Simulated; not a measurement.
# ReF6Rb2, PBEsol with spin-orbit coupling: a self-consistent calculation at fixed positions

Program: an electronic-structure code (development build), plane waves with its own PAW datasets. The cell is strained, with displaced atoms. It was generated, and needn't be a real material.

## Input

Lengths are in Å, energies in eV and positions fractional. Keys for the starting density, mixing and convergence are left out.

```yaml
crystal:
  lattice:
    - [3.004362, 5.177755, 0.01881]
    - [-2.847208, 5.087022, 0.005839]
    - [0.010211, 0.011204, 4.569373]
  atoms:
    - { symbol: Re, position: [0.999016, 0.021522, 0.007113] }
    - { symbol: F, position: [0.280382, 0.865565, 0.220849] }
    - { symbol: F, position: [0.846149, 0.307455, 0.180058] }
    - { symbol: F, position: [0.858694, 0.818829, 0.255594] }
    - { symbol: F, position: [0.183629, 0.112578, 0.787298] }
    - { symbol: F, position: [0.178022, 0.711264, 0.806077] }
    - { symbol: F, position: [0.682304, 0.147134, 0.756051] }
    - { symbol: Rb, position: [0.325399, 0.314132, 0.312864] }
    - { symbol: Rb, position: [0.616617, 0.692028, 0.765747] }
kpoints:
  mp_grid: { grid: [4, 4, 4], shift: [0.5, 0.0, 0.5] }
magnetization:
  noncollinear: true
  spin_orbit: true
scf:
  occupations: { method: fermi_dirac }
hamiltonian:
  pseudopotentials: { kind: paw_fr }
  xc: pbesol
basis:
  ecutwfc: 420
```

## Result

- Free energy: -22002.2034 eV per cell, -2444.6893 eV per atom (its zero depends on the PAW datasets)
- Energy extrapolated to zero smearing: -22002.1089 eV per cell
- Valence electrons: 75
- k-points at the start of the run: 32
- Spin: spinor wavefunctions, with every site's spin moment under 0.01 μB

Electrons near each atom are the smooth valence density's integral over a sphere (radii in Å: Re 1.40, F 0.96, Rb 1.40). The spheres may overlap, only waves up to 11 Å⁻¹ are summed, and the values aren't ionic charges.

| Atom | Electrons |
|---|---|
| Re 1 | 16.22 |
| F 2 | 6.88 |
| F 3 | 7.00 |
| F 4 | 6.69 |
| F 5 | 6.89 |
| F 6 | 6.83 |
| F 7 | 6.72 |
| Rb 8 | 7.47 |
| Rb 9 | 7.52 |

Long-wave Fourier components of the smooth valence density, as its integral over the cell times exp(-iG·r), in electrons:

| h k l | d, Å | Re | Im |
|---|---|---|---|
| 1 0 0 | 5.150 | 13.1 | -3.17 |
| 1 1 0 | 5.130 | 16.0 | -3.41 |
| 0 1 0 | 5.016 | 18.7 | 0.23 |
| 0 0 1 | 4.569 | 16.8 | 0.19 |
| 1 0 1 | 3.429 | 12.7 | -5.27 |
| 1 1 1 | 3.420 | 14.6 | -3.66 |
| 1 0 -1 | 3.408 | 11.2 | 5.31 |
| 1 1 -1 | 3.404 | 12.3 | -8.18 |
| 0 1 -1 | 3.380 | 10.8 | -1.59 |
| 0 1 1 | 3.376 | 9.09 | 1.81 |
| 2 1 0 | 2.993 | 5.12 | -1.93 |
| 1 -1 0 | 2.925 | 5.22 | -2.40 |
| 1 2 0 | 2.914 | 6.72 | -1.72 |
| 2 0 0 | 2.575 | -11.9 | -0.51 |

A later search on this cell and these settings reached a state 41 meV per atom lower, so the state above isn't the ground state.
